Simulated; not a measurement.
# In4Ba, PBE with spin-orbit coupling: a self-consistent calculation at fixed positions

Program: an electronic-structure code (development build), plane waves with its own PAW datasets. The cell is a known structure type with other elements put in, at an estimated volume, with no exact symmetry. It was generated, and needn't be a real material.

## Input

Lengths are in Å, energies in eV and positions fractional. Keys for the starting density, mixing and convergence are left out.

```yaml
crystal:
  lattice:
    - [-0.05481278, 5.1014703, 0.18362496]
    - [5.01089851, -0.05481278, 0.15252899]
    - [2.2972499, 2.30567695, -5.77094719]
  atoms:
    - { symbol: In, position: [0.790287, 0.266315, 0.47674] }
    - { symbol: In, position: [0.282576, 0.691997, 0.48775] }
    - { symbol: In, position: [0.398451, 0.398143, 0.200806] }
    - { symbol: In, position: [0.586941, 0.612206, 0.756135] }
    - { symbol: Ba, position: [0.984375, 0.994929, 0.014647] }
kpoints:
  mp_grid: { grid: [4, 4, 3], shift: [0.5, 0.0, 0.5] }
magnetization:
  noncollinear: true
  spin_orbit: true
scf:
  occupations: { method: fermi_dirac }
hamiltonian:
  pseudopotentials: { kind: paw_fr }
  xc: pbe
basis:
  ecutwfc: 420
```

## Result

- Free energy: -28354.4971 eV per cell, -5670.8994 eV per atom (its zero depends on the PAW datasets)
- Energy extrapolated to zero smearing: -28354.4657 eV per cell
- Valence electrons: 62
- k-points at the start of the run: 24
- Spin: spinor wavefunctions, with every site's spin moment under 0.01 μB

Electrons near each atom are the smooth valence density's integral over a sphere (radii in Å: In 1.40, Ba 1.40). The spheres may overlap, only waves up to 11 Å⁻¹ are summed, and the values aren't ionic charges.

| Atom | Electrons |
|---|---|
| In 1 | 11.46 |
| In 2 | 11.53 |
| In 3 | 11.59 |
| In 4 | 11.59 |
| Ba 5 | 7.35 |

Long-wave Fourier components of the smooth valence density, as its integral over the cell times exp(-iG·r), in electrons:

| h k l | d, Å | Re | Im |
|---|---|---|---|
| 0 0 1 | 5.919 | -11.0 | -2.62 |
| 1 0 0 | 4.806 | -10.4 | -0.26 |
| 0 1 0 | 4.714 | -14.5 | 0.09 |
| 1 0 1 | 4.556 | -7.58 | -2.49 |
| 0 1 1 | 4.509 | -5.26 | -0.96 |
| 1 -1 0 | 3.614 | 5.83 | 7.71 |
| 1 1 1 | 3.524 | 4.38 | 2.46 |
| 1 0 -1 | 3.236 | 9.45 | 0.47 |
| 0 1 -1 | 3.196 | 15.5 | -0.72 |
| 1 1 0 | 3.163 | 23.7 | -0.96 |
| 1 -1 -1 | 3.094 | 21.0 | -6.59 |
| 1 -1 1 | 3.074 | 19.4 | -3.46 |
| 1 0 2 | 3.013 | 11.2 | 2.51 |
| 0 1 2 | 3.009 | 8.77 | 0.50 |

This state isn't known to be the ground state.
